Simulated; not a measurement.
# Li2Mn2O4, r2SCAN +U with spin-orbit coupling: a self-consistent calculation at fixed positions

Program: an electronic-structure code (development build), plane waves with its own PAW datasets. The cell is a known structure type with other elements put in, at an estimated volume. It was generated, and needn't be a real material.

## Input

Lengths are in Å, energies in eV and positions fractional. Keys for the starting density, mixing and convergence are left out.

```yaml
crystal:
  lattice:
    - [1.424266, 2.466901, 0.0]
    - [-1.424266, 2.466901, 0.0]
    - [0.0, 0.0, 10.19952]
  atoms:
    - { symbol: Li, position: [0.0, 0.0, 0.0] }
    - { symbol: Li, position: [0.0, 0.0, 0.5] }
    - { symbol: Mn, position: [0.3333, 0.3334, 0.75], spin: 4.5, spin_axis: [-0.62234, 0.36019, -0.69495] }
    - { symbol: Mn, position: [0.6666, 0.6667, 0.25], spin: 4.5, spin_axis: [-0.62234, 0.36019, -0.69495] }
    - { symbol: O, position: [0.3333, 0.3334, 0.1285] }
    - { symbol: O, position: [0.6666, 0.6667, 0.6285] }
    - { symbol: O, position: [0.3333, 0.3334, 0.3715] }
    - { symbol: O, position: [0.6667, 0.6667, 0.8715] }
kpoints:
  mp_grid: { grid: [7, 7, 2], shift: [0.0, 0.0, 0.0] }
magnetization:
  noncollinear: true
  spin_orbit: true
scf:
  occupations: { method: gaussian, width: 0.0125 }
hamiltonian:
  pseudopotentials: { kind: paw_fr }
  xc: r2scan
  hubbard:
    projectors: all-electron-ortho-atomic
    sites: [{ species: Mn, l: d, u_eff: 2.92 }]
basis:
  ecutwfc: 500
```

## Result

- Free energy: -10492.3487 eV per cell, -1311.5436 eV per atom (its zero depends on the PAW datasets)
- Energy extrapolated to zero smearing: -10492.3486 eV per cell
- Valence electrons: 60
- k-points at the start of the run: 98
- Spin: spinor wavefunctions
- Total spin moment of the cell: about (-5.0, 2.9, -5.6) μB

Electrons near each atom are the smooth valence density's integral over a sphere (radii in Å: Li 1.40, Mn 1.40, O 0.95). The spheres may overlap, only waves up to 11 Å⁻¹ are summed, and the values aren't ionic charges. The spin moments are the program's own, under a smooth weight round each atom that overlaps its neighbours', so an atom can show some of a neighbour's spin and they needn't add up to the total.

| Atom | Electrons | Spin moment (x, y, z), μB |
|---|---|---|
| Li 1 | 3.39 | 0.00, 0.00, 0.00 |
| Li 2 | 3.39 | 0.00, 0.00, 0.00 |
| Mn 3 | 14.77 | -2.38, 1.38, -2.66 |
| Mn 4 | 14.77 | -2.38, 1.38, -2.66 |
| O 5 | 5.72 | -0.16, 0.10, -0.18 |
| O 6 | 5.72 | -0.16, 0.10, -0.18 |
| O 7 | 5.72 | -0.16, 0.10, -0.18 |
| O 8 | 5.72 | -0.16, 0.10, -0.18 |

Eigenvalues of the Hubbard occupation matrices (spin and orbital together):

- Mn 3 3d: 0.04 0.08 0.08 0.15 0.15 0.81 0.83 0.99 0.99 1.00
- Mn 4 3d: 0.04 0.08 0.08 0.15 0.15 0.81 0.83 0.99 0.99 1.00

Long-wave Fourier components of the smooth valence density, as the integral over the cell of the density times exp(-iG·r), in electrons:

| h k l | d, Å | Re | Im |
|---|---|---|---|
| 0 0 2 | 5.100 | -21.7 | 0.00 |
| 0 0 4 | 2.550 | 6.05 | 0.00 |
| 0 1 0 | 2.467 | -13.5 | 0.01 |
| 1 0 0 | 2.467 | -13.5 | 0.00 |
| 1 1 0 | 2.467 | -13.5 | 0.00 |
| 0 1 1 | 2.398 | 5.82 | 0.00 |
| 0 1 -1 | 2.398 | -5.82 | 0.00 |
| 1 0 1 | 2.398 | 5.82 | 0.00 |
| 1 0 -1 | 2.398 | -5.82 | 0.00 |
| 1 1 1 | 2.398 | -5.82 | 0.00 |
| 1 1 -1 | 2.398 | 5.82 | 0.00 |
| 0 1 2 | 2.221 | 11.8 | 0.00 |
| 0 1 -2 | 2.221 | 11.8 | 0.00 |
| 1 0 2 | 2.221 | 11.8 | 0.01 |

This state isn't known to be the ground state.
